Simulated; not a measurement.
# Y2Si2O7, PBE: a self-consistent calculation at fixed positions

Program: an electronic-structure code (development build), plane waves with its own PAW datasets. The cell is a slab in vacuum. It was generated, and needn't be a real material.

## Input

Lengths are in Å, energies in eV and positions fractional. Keys for the starting density, mixing and convergence are left out.

```yaml
crystal:
  lattice:
    - [4.596682, 0.0, 0.0]
    - [0.674813, -5.466585, 0.0]
    - [0.0, 0.0, 21.62670896]
  atoms:
    - { symbol: "Y", position: [0.053789, 0.609421, 0.44297825] }
    - { symbol: "Y", position: [0.126771, 0.126813, 0.53061483] }
    - { symbol: Si, position: [0.624092, 0.154152, 0.42375814] }
    - { symbol: Si, position: [0.558568, 0.555293, 0.55356184] }
    - { symbol: O, position: [0.679839, 0.732766, 0.60696748] }
    - { symbol: O, position: [0.373283, 0.264581, 0.4617559] }
    - { symbol: O, position: [0.825937, 0.460517, 0.50841925] }
    - { symbol: O, position: [0.850442, 0.976703, 0.46083656] }
    - { symbol: O, position: [0.362012, 0.369015, 0.58497421] }
    - { symbol: O, position: [0.34184, 0.741331, 0.51755278] }
    - { symbol: O, position: [0.777953, 0.372476, 0.39303252] }
kpoints:
  mp_grid: { grid: [4, 4, 1], shift: [0.0, 0.0, 0.0] }
magnetization:
  spin_polarized: false
scf:
  occupations: { method: fermi_dirac }
  lower_state_search: "off"
hamiltonian:
  pseudopotentials: { kind: paw }
  xc: pbe
efield:
  axis: 3
  dipole_correction: true
basis:
  ecutwfc: 420
```

## Result

- Free energy: -12949.5439 eV per cell, -1177.2313 eV per atom (its zero depends on the PAW datasets)
- Energy extrapolated to zero smearing: -12949.4219 eV per cell
- Valence electrons: 72
- k-points at the start of the run: 10
- Spin: not polarised

Electrons near each atom are the smooth valence density's integral over a sphere (radii in Å: Y 1.40, Si 1.40, O 0.95). The spheres may overlap, only waves up to 11 Å⁻¹ are summed, and the values aren't ionic charges.

| Atom | Electrons |
|---|---|
| Y 1 | 9.24 |
| Y 2 | 9.17 |
| Si 3 | 7.26 |
| Si 4 | 7.82 |
| O 5 | 5.59 |
| O 6 | 6.02 |
| O 7 | 5.97 |
| O 8 | 5.94 |
| O 9 | 5.80 |
| O 10 | 5.93 |
| O 11 | 5.80 |

Long-wave Fourier components of the smooth valence density, as its integral over the cell times exp(-iG·r), in electrons:

| h k l | d, Å | Re | Im |
|---|---|---|---|
| 0 0 1 | 21.627 | -65.7 | -0.96 |
| 0 0 2 | 10.813 | 49.2 | 1.84 |
| 0 0 3 | 7.209 | -28.7 | -2.66 |
| 0 1 0 | 5.467 | -10.8 | -5.02 |
| 0 0 4 | 5.407 | 10.6 | 3.43 |
| 0 1 1 | 5.300 | 4.99 | 5.06 |
| 0 1 -1 | 5.300 | 13.0 | 4.20 |
| 0 1 2 | 4.879 | 1.26 | -4.04 |
| 0 1 -2 | 4.879 | -10.3 | -3.08 |
| 1 0 0 | 4.562 | 2.84 | 1.34 |
| 1 0 1 | 4.464 | 0.07 | -5.03 |
| 1 0 -1 | 4.464 | -6.83 | 5.65 |
| 0 1 3 | 4.356 | -5.17 | 2.08 |
| 0 1 -3 | 4.356 | 3.39 | 2.04 |

This state isn't known to be the ground state.
